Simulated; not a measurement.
# InKRb2F6, PBE: a self-consistent calculation at fixed positions

Program: an electronic-structure code (development build), plane waves with its own PAW datasets. The cell is strained, with displaced atoms. It was generated, and needn't be a real material.

## Input

Lengths are in Å, energies in eV and positions fractional. Keys for the starting density, mixing and convergence are left out.

```yaml
crystal:
  lattice:
    - [0.073022, 4.666968, 4.666549]
    - [4.730718, 0.008363, 4.731207]
    - [4.670593, 4.671502, 0.068488]
  atoms:
    - { symbol: In, position: [0.021512, 0.959976, 0.037163] }
    - { symbol: K, position: [0.492932, 0.503296, 0.523829] }
    - { symbol: Rb, position: [0.259899, 0.275207, 0.224925] }
    - { symbol: Rb, position: [0.751353, 0.748091, 0.752835] }
    - { symbol: F, position: [0.261303, 0.229927, 0.758487] }
    - { symbol: F, position: [0.752177, 0.781524, 0.233676] }
    - { symbol: F, position: [0.77901, 0.234167, 0.195852] }
    - { symbol: F, position: [0.223763, 0.764378, 0.786976] }
    - { symbol: F, position: [0.216853, 0.756921, 0.263065] }
    - { symbol: F, position: [0.795231, 0.239556, 0.749726] }
kpoints:
  mp_grid: { grid: [4, 4, 4], shift: [0.5, 0.5, 0.5] }
magnetization:
  spin_polarized: false
scf:
  occupations: { method: fermi_dirac }
  lower_state_search: "off"
hamiltonian:
  pseudopotentials: { kind: paw }
  xc: pbe
basis:
  ecutwfc: 420
```

## Result

- Free energy: -18530.2661 eV per cell, -1853.0266 eV per atom (its zero depends on the PAW datasets)
- Energy extrapolated to zero smearing: -18530.2661 eV per cell
- Valence electrons: 82
- k-points at the start of the run: 32
- Spin: not polarised

Electrons near each atom are the smooth valence density's integral over a sphere (radii in Å: In 1.40, K 1.40, Rb 1.40, F 0.96). The spheres may overlap, only waves up to 11 Å⁻¹ are summed, and the values aren't ionic charges.

| Atom | Electrons |
|---|---|
| In 1 | 11.56 |
| K 2 | 7.94 |
| Rb 3 | 7.43 |
| Rb 4 | 7.43 |
| F 5 | 6.66 |
| F 6 | 6.69 |
| F 7 | 6.69 |
| F 8 | 6.69 |
| F 9 | 6.72 |
| F 10 | 6.65 |

Long-wave Fourier components of the smooth valence density, as its integral over the cell times exp(-iG·r), in electrons:

| h k l | d, Å | Re | Im |
|---|---|---|---|
| 1 1 1 | 5.444 | 8.95 | -0.30 |
| 0 1 0 | 5.431 | 5.83 | 2.58 |
| 0 0 1 | 5.338 | 8.32 | -0.85 |
| 1 0 0 | 5.331 | 7.85 | -1.74 |
| 1 0 1 | 4.665 | 16.6 | -3.28 |
| 1 1 0 | 4.663 | 17.0 | 3.22 |
| 0 1 1 | 4.663 | 17.9 | -2.15 |
| 1 2 1 | 3.345 | 12.0 | -1.03 |
| 1 1 2 | 3.302 | 12.1 | -4.13 |
| 2 1 1 | 3.299 | 11.9 | -0.42 |
| 0 1 -1 | 3.297 | 10.1 | 2.66 |
| 1 -1 0 | 3.293 | 11.3 | -1.68 |
| 1 0 -1 | 3.251 | 11.6 | 2.30 |
| 1 2 2 | 2.836 | -1.56 | -0.10 |

This state isn't known to be the ground state.
